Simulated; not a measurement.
# Br4Rb2I2Pd, PBE: a self-consistent calculation at fixed positions

Program: an electronic-structure code (development build), plane waves with its own PAW datasets. The cell matches entry 1535202 of the Crystallography Open Database, at 0.997 times its volume per atom.

## Input

Lengths are in Å, energies in eV and positions fractional. Keys for the starting density, mixing and convergence are left out.

```yaml
crystal:
  lattice:
    - [-4.20037, 4.20037, 4.506537]
    - [4.20037, -4.20037, 4.506537]
    - [4.20037, 4.20037, -4.506537]
  atoms:
    - { symbol: Br, position: [0.2043, 0.2043, 0.4086] }
    - { symbol: Br, position: [0.2043, 0.7957, 0.0] }
    - { symbol: Br, position: [0.7957, 0.7957, 0.5914] }
    - { symbol: Br, position: [0.7957, 0.2043, 0.0] }
    - { symbol: Rb, position: [0.25, 0.75, 0.5] }
    - { symbol: Rb, position: [0.75, 0.25, 0.5] }
    - { symbol: I, position: [0.3473, 0.3473, 0.0] }
    - { symbol: I, position: [0.6527, 0.6527, 0.0] }
    - { symbol: Pd, position: [0.0, 0.0, 0.0] }
kpoints:
  mp_grid: { grid: [3, 3, 3], shift: [0.0, 0.0, 0.0] }
magnetization:
  spin_polarized: false
scf:
  occupations: { method: fermi_dirac, width: 0.0284 }
  lower_state_search: "off"
hamiltonian:
  pseudopotentials: { kind: paw }
  xc: pbe
basis:
  ecutwfc: 420
```

## Result

- Free energy: -39674.2672 eV per cell, -4408.2519 eV per atom (its zero depends on the PAW datasets)
- Energy extrapolated to zero smearing: -39674.2672 eV per cell
- Valence electrons: 98
- k-points at the start of the run: 6
- Spin: not polarised

Electrons near each atom are the smooth valence density's integral over a sphere (radii in Å: Br 1.40, Rb 1.40, I 1.40, Pd 1.40). The spheres may overlap, only waves up to 11 Å⁻¹ are summed, and the values aren't ionic charges.

| Atom | Electrons |
|---|---|
| Br 1 | 6.11 |
| Br 2 | 6.11 |
| Br 3 | 6.11 |
| Br 4 | 6.11 |
| Rb 5 | 7.42 |
| Rb 6 | 7.42 |
| I 7 | 15.03 |
| I 8 | 15.03 |
| Pd 9 | 17.38 |

Long-wave Fourier components of the smooth valence density, as its integral over the cell times exp(-iG·r), in electrons:

| h k l | d, Å | Re | Im |
|---|---|---|---|
| 0 1 0 | 6.145 | 5.57 | 0.00 |
| 0 1 -1 | 6.145 | 5.57 | 0.00 |
| 1 0 0 | 6.145 | 5.57 | 0.00 |
| 1 0 -1 | 6.145 | 5.57 | 0.00 |
| 0 0 1 | 5.940 | 32.8 | 0.00 |
| 1 -1 0 | 5.940 | 32.8 | 0.00 |
| 1 1 -1 | 4.506 | 12.4 | 0.00 |
| 1 -1 1 | 4.200 | 35.7 | 0.00 |
| 1 -1 -1 | 4.200 | 35.7 | 0.00 |
| 0 2 -1 | 3.590 | 16.4 | 0.00 |
| 1 1 0 | 3.590 | 16.4 | 0.00 |
| 1 1 -2 | 3.590 | 16.4 | 0.00 |
| 2 0 -1 | 3.590 | 16.4 | 0.00 |
| 0 1 1 | 3.468 | -3.65 | 0.00 |

This state isn't known to be the ground state.
